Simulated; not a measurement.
# Sr4Cu2O4Cl4, a composed functional: a self-consistent calculation at fixed positions

Program: an electronic-structure code (development build), plane waves with its own PAW datasets. The cell is a slab in vacuum. It was generated, and needn't be a real material.

## Input

Lengths are in Å, energies in eV and positions fractional. Keys for the starting density, mixing and convergence are left out.

```yaml
crystal:
  lattice:
    - [8.206694, 0.0, 0.0]
    - [0.107389, 5.607221, 0.0]
    - [0.0, 0.0, 21.69360405]
  atoms:
    - { symbol: Sr, position: [0.200887, 0.440543, 0.39182056] }
    - { symbol: Sr, position: [0.085038, 0.940691, 0.51210728] }
    - { symbol: Sr, position: [0.704726, 0.943433, 0.4606855] }
    - { symbol: Sr, position: [0.598047, 0.423131, 0.58120647] }
    - { symbol: Cu, position: [0.897192, 0.452458, 0.48599922] }
    - { symbol: Cu, position: [0.78087, 0.923144, 0.60817944] }
    - { symbol: O, position: [0.955611, 0.697592, 0.42577215] }
    - { symbol: O, position: [0.838147, 0.18995, 0.54898246] }
    - { symbol: O, position: [0.953013, 0.191764, 0.42749521] }
    - { symbol: O, position: [0.838919, 0.683318, 0.54378547] }
    - { symbol: Cl, position: [0.565785, 0.445344, 0.44429495] }
    - { symbol: Cl, position: [0.459356, 0.926407, 0.56161004] }
    - { symbol: Cl, position: [0.337265, 0.951826, 0.41179314] }
    - { symbol: Cl, position: [0.2177, 0.422764, 0.53038833] }
kpoints:
  mp_grid: { grid: [3, 3, 1], shift: [0.0, 0.5, 0.0] }
magnetization:
  spin_polarized: false
scf:
  occupations: { method: fermi_dirac, width: 0.0489 }
  lower_state_search: "off"
hamiltonian:
  pseudopotentials: { kind: paw }
  xc: { exchange: b88, correlation: lyp }
efield:
  axis: 3
  dipole_correction: true
basis:
  ecutwfc: 420
```

## Result

- Free energy: -34126.3350 eV per cell, -2437.5954 eV per atom (its zero depends on the PAW datasets)
- Energy extrapolated to zero smearing: -34126.3250 eV per cell
- Valence electrons: 130
- k-points at the start of the run: 5
- Spin: not polarised

Electrons near each atom are the smooth valence density's integral over a sphere (radii in Å: Sr 1.40, Cu 1.40, O 0.95, Cl 1.28). The spheres may overlap, only waves up to 11 Å⁻¹ are summed, and the values aren't ionic charges.

| Atom | Electrons |
|---|---|
| Sr 1 | 7.99 |
| Sr 2 | 8.09 |
| Sr 3 | 8.07 |
| Sr 4 | 8.04 |
| Cu 5 | 19.02 |
| Cu 6 | 18.40 |
| O 7 | 5.54 |
| O 8 | 5.62 |
| O 9 | 5.54 |
| O 10 | 5.66 |
| Cl 11 | 6.25 |
| Cl 12 | 6.22 |
| Cl 13 | 6.24 |
| Cl 14 | 6.25 |

Long-wave Fourier components of the smooth valence density, as the integral over the cell of the density times exp(-iG·r), in electrons:

| h k l | d, Å | Re | Im |
|---|---|---|---|
| 0 0 1 | 21.694 | -117 | 3.16 |
| 0 0 2 | 10.847 | 82.5 | -4.56 |
| 1 0 0 | 8.205 | 22.1 | 32.0 |
| 1 0 1 | 7.675 | -38.1 | -33.3 |
| 1 0 -1 | 7.675 | -4.68 | -24.5 |
| 0 0 3 | 7.231 | -40.3 | 3.28 |
| 1 0 2 | 6.544 | 44.3 | 28.3 |
| 1 0 -2 | 6.544 | -5.20 | 13.0 |
| 0 1 0 | 5.607 | -0.38 | 1.78 |
| 0 1 1 | 5.429 | -2.49 | 10.2 |
| 0 1 -1 | 5.429 | 7.53 | -11.5 |
| 1 0 3 | 5.425 | -37.4 | -19.0 |
| 1 0 -3 | 5.425 | 2.84 | -1.34 |
| 0 0 4 | 5.423 | 4.47 | 0.32 |

This state isn't known to be the ground state.
